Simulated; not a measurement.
# Fe5Th, a composed functional: a self-consistent calculation at fixed positions

Program: an electronic-structure code (development build), plane waves with its own PAW datasets. The cell is a known structure type with other elements put in, at an estimated volume. It was generated, and needn't be a real material.

## Input

Lengths are in Å, energies in eV and positions fractional. Keys for the starting density, mixing and convergence are left out.

```yaml
crystal:
  lattice:
    - [2.483729, 4.301941, 0.0]
    - [-2.483729, 4.301941, 0.0]
    - [0.0, 0.0, 4.141248]
  atoms:
    - { symbol: Fe, position: [0.5, 0.5, 0.5] }
    - { symbol: Fe, position: [0.5, 0.0, 0.5] }
    - { symbol: Fe, position: [0.0, 0.5, 0.5] }
    - { symbol: Th, position: [0.0, 0.0, 0.0] }
    - { symbol: Fe, position: [0.3333, 0.3334, 0.0] }
    - { symbol: Fe, position: [0.6666, 0.6667, 0.0] }
kpoints:
  mp_grid: { grid: [4, 4, 4], shift: [0.0, 0.0, 0.5] }
magnetization:
  spin_polarized: false
scf:
  occupations: { method: fermi_dirac }
  lower_state_search: "off"
hamiltonian:
  pseudopotentials: { kind: paw }
  xc:
    exchange: { pbe: { weight: 1.0, kappa: 0.452, mu: 0.251 } }
    correlation: { pbe: { weight: 1.0, beta: 0.0332 } }
basis:
  ecutwfc: 420
```

## Result

- Free energy: -35753.2482 eV per cell, -5958.8747 eV per atom (its zero depends on the PAW datasets)
- Energy extrapolated to zero smearing: -35752.9807 eV per cell
- Valence electrons: 92
- k-points at the start of the run: 14
- Spin: not polarised

Electrons near each atom are the smooth valence density's integral over a sphere (radii in Å: Fe 1.40, Th 1.40). The spheres may overlap, only waves up to 11 Å⁻¹ are summed, and the values aren't ionic charges.

| Atom | Electrons |
|---|---|
| Fe 1 | 15.96 |
| Fe 2 | 15.96 |
| Fe 3 | 15.96 |
| Th 4 | 8.69 |
| Fe 5 | 15.97 |
| Fe 6 | 15.97 |

Long-wave Fourier components of the smooth valence density, as its integral over the cell times exp(-iG·r), in electrons:

| h k l | d, Å | Re | Im |
|---|---|---|---|
| 0 1 0 | 4.302 | -20.2 | 0.00 |
| 1 0 0 | 4.302 | -20.2 | 0.00 |
| 1 1 0 | 4.302 | -20.2 | 0.00 |
| 0 0 1 | 4.141 | -6.83 | 0.00 |
| 0 1 1 | 2.983 | 3.78 | 0.00 |
| 0 1 -1 | 2.983 | 3.78 | 0.00 |
| 1 0 1 | 2.983 | 3.78 | 0.00 |
| 1 0 -1 | 2.983 | 3.78 | 0.00 |
| 1 1 1 | 2.983 | 3.79 | 0.00 |
| 1 1 -1 | 2.983 | 3.79 | 0.00 |
| 1 -1 0 | 2.484 | 12.4 | 0.01 |
| 1 2 0 | 2.484 | 12.4 | -0.01 |
| 2 1 0 | 2.484 | 12.4 | 0.01 |
| 0 2 0 | 2.151 | 19.3 | 0.01 |

This state isn't known to be the ground state.
